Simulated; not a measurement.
# EuBSiAl2, r2SCAN: a self-consistent calculation at fixed positions

Program: an electronic-structure code (development build), plane waves with its own PAW datasets. The cell is a crystal's, with a point defect. It was generated, and needn't be a real material.

## Input

Lengths are in Å, energies in eV and positions fractional. Keys for the starting density, mixing and convergence are left out.

```yaml
crystal:
  lattice:
    - [2.089604, 3.645602, -0.061606]
    - [-2.028199, 3.61015, -0.081179]
    - [0.033982, -0.143126, 6.940752]
  atoms:
    - { symbol: Eu, position: [0.038907, 0.986566, 0.010248] }
    - { symbol: B, position: [0.251517, 0.351648, 0.22215] }
    - { symbol: Si, position: [0.698614, 0.613052, 0.7161] }
    - { symbol: Al, position: [0.346934, 0.328703, 0.595235] }
    - { symbol: Al, position: [0.696695, 0.645181, 0.363872] }
kpoints:
  mp_grid: { grid: [5, 5, 3], shift: [0.0, 0.5, 0.5] }
magnetization:
  spin_polarized: false
scf:
  occupations: { method: methfessel_paxton, width: 0.0191 }
hamiltonian:
  pseudopotentials: { kind: paw }
  xc: r2scan
basis:
  ecutwfc: 500
```

## Result

- Free energy: -10649.4616 eV per cell, -2129.8923 eV per atom (its zero depends on the PAW datasets)
- Energy extrapolated to zero smearing: -10649.4616 eV per cell
- Valence electrons: 30
- k-points at the start of the run: 38
- Spin: not polarised

Electrons near each atom are the smooth valence density's integral over a sphere (radii in Å: Eu 1.40, B 1.15, Si 1.40, Al 1.40). The spheres may overlap, only waves up to 11 Å⁻¹ are summed, and the values aren't ionic charges.

| Atom | Electrons |
|---|---|
| Eu 1 | 14.66 |
| B 2 | 2.51 |
| Si 3 | 3.48 |
| Al 4 | 2.07 |
| Al 5 | 2.04 |

Long-wave Fourier components of the smooth valence density, as its integral over the cell times exp(-iG·r), in electrons:

| h k l | d, Å | Re | Im |
|---|---|---|---|
| 0 0 1 | 6.936 | 11.4 | -0.89 |
| 1 1 0 | 3.625 | 7.87 | -2.26 |
| 1 0 0 | 3.607 | 9.37 | -2.82 |
| 0 1 0 | 3.554 | 7.59 | 0.47 |
| 0 0 2 | 3.468 | 7.76 | -2.68 |
| 1 1 -1 | 3.268 | 9.10 | -1.48 |
| 1 0 -1 | 3.215 | 12.6 | -1.88 |
| 0 1 -1 | 3.200 | 11.9 | 1.15 |
| 1 0 1 | 3.186 | 7.99 | -4.09 |
| 1 1 1 | 3.161 | 11.4 | -1.05 |
| 0 1 1 | 3.127 | 9.04 | -0.07 |
| 1 1 -2 | 2.558 | 8.87 | -0.61 |
| 0 1 -2 | 2.518 | 9.09 | 1.63 |
| 1 0 -2 | 2.514 | 8.40 | -0.69 |

This state isn't known to be the ground state.
